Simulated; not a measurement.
# Sc2Mn4, revPBE +U: a self-consistent calculation at fixed positions

Program: an electronic-structure code (development build), plane waves with its own PAW datasets. The cell is a known structure type with other elements put in, at an estimated volume. It was generated, and needn't be a real material.

## Input

Lengths are in Å, energies in eV and positions fractional. Keys for the starting density, mixing and convergence are left out.

```yaml
crystal:
  lattice:
    - [0.0, 3.604022, 3.604022]
    - [3.604022, 0.0, 3.604022]
    - [3.604022, 3.604022, 0.0]
  atoms:
    - { symbol: Sc, position: [0.0, 0.0, 0.0] }
    - { symbol: Sc, position: [0.25, 0.25, 0.25] }
    - { symbol: Mn, position: [0.625, 0.625, 0.625], spin: 4.5, spin_axis: [0.88542, -0.46441, -0.01876] }
    - { symbol: Mn, position: [0.125, 0.625, 0.625], spin: 4.5, spin_axis: [0.82477, -0.543, 0.15781] }
    - { symbol: Mn, position: [0.625, 0.625, 0.125], spin: 4.5, spin_axis: [-0.63656, -0.6581, -0.40211] }
    - { symbol: Mn, position: [0.625, 0.125, 0.625], spin: 4.5, spin_axis: [-0.87902, 0.40726, -0.24791] }
kpoints:
  mp_grid: { grid: [4, 4, 4], shift: [0.0, 0.0, 0.0] }
magnetization:
  noncollinear: true
  spin_orbit: false
scf:
  occupations: { method: fermi_dirac }
hamiltonian:
  pseudopotentials: { kind: paw }
  xc: revpbe
  hubbard:
    projectors: all-electron-ortho-atomic
    sites: [{ species: Mn, l: d, u: 5.3, j: 0.93 }]
basis:
  ecutwfc: 420
```

## Result

- Free energy: -19877.0496 eV per cell, -3312.8416 eV per atom (its zero depends on the PAW datasets)
- Energy extrapolated to zero smearing: -19876.9620 eV per cell
- Valence electrons: 82
- k-points at the start of the run: 36
- Spin: spinor wavefunctions
- Total spin moment of the cell: about (0.0, 0.0, 0.0) μB

Electrons near each atom are the smooth valence density's integral over a sphere (radii in Å: Sc 1.40, Mn 1.40). The spheres may overlap, only waves up to 11 Å⁻¹ are summed, and the values aren't ionic charges. The spin moments are the program's own, under a smooth weight round each atom that overlaps its neighbours', so an atom can show some of a neighbour's spin and they needn't add up to the total.

| Atom | Electrons | Spin moment (x, y, z), μB |
|---|---|---|
| Sc 1 | 9.69 | 0.00, 0.00, 0.00 |
| Sc 2 | 9.69 | 0.00, 0.00, 0.00 |
| Mn 3 | 14.57 | 3.57, -0.51, 0.48 |
| Mn 4 | 14.57 | 3.32, -0.83, 1.23 |
| Mn 5 | 14.57 | -3.50, 0.26, -0.97 |
| Mn 6 | 14.57 | -3.40, 1.08, -0.74 |

Eigenvalues of the Hubbard occupation matrices (spin and orbital together):

- Mn 3 3d: 0.05 0.06 0.10 0.26 0.28 0.95 0.96 0.96 0.97 0.97
- Mn 4 3d: 0.05 0.06 0.10 0.26 0.28 0.95 0.96 0.96 0.97 0.97
- Mn 5 3d: 0.05 0.06 0.10 0.26 0.28 0.95 0.96 0.96 0.97 0.97
- Mn 6 3d: 0.05 0.06 0.10 0.26 0.28 0.95 0.96 0.96 0.97 0.97

Long-wave Fourier components of the smooth valence density, as the integral over the cell of the density times exp(-iG·r), in electrons:

| h k l | d, Å | Re | Im |
|---|---|---|---|
| 0 0 1 | 4.162 | -9.20 | 9.20 |
| 0 1 0 | 4.162 | -9.20 | 9.20 |
| 1 0 0 | 4.162 | -9.20 | 9.20 |
| 1 1 1 | 4.162 | -9.20 | -9.20 |
| 0 1 -1 | 2.548 | 10.9 | 0.00 |
| 1 0 -1 | 2.548 | 10.8 | 0.00 |
| 1 1 2 | 2.548 | 10.8 | 0.00 |
| 1 2 1 | 2.548 | 10.8 | 0.00 |
| 1 -1 0 | 2.548 | 10.8 | 0.00 |
| 2 1 1 | 2.548 | 10.9 | 0.00 |
| 0 1 2 | 2.173 | 16.0 | 16.0 |
| 0 2 1 | 2.173 | 16.0 | 16.0 |
| 1 0 2 | 2.173 | 16.0 | 16.0 |
| 1 1 -1 | 2.173 | 16.0 | -16.0 |

This state isn't known to be the ground state.
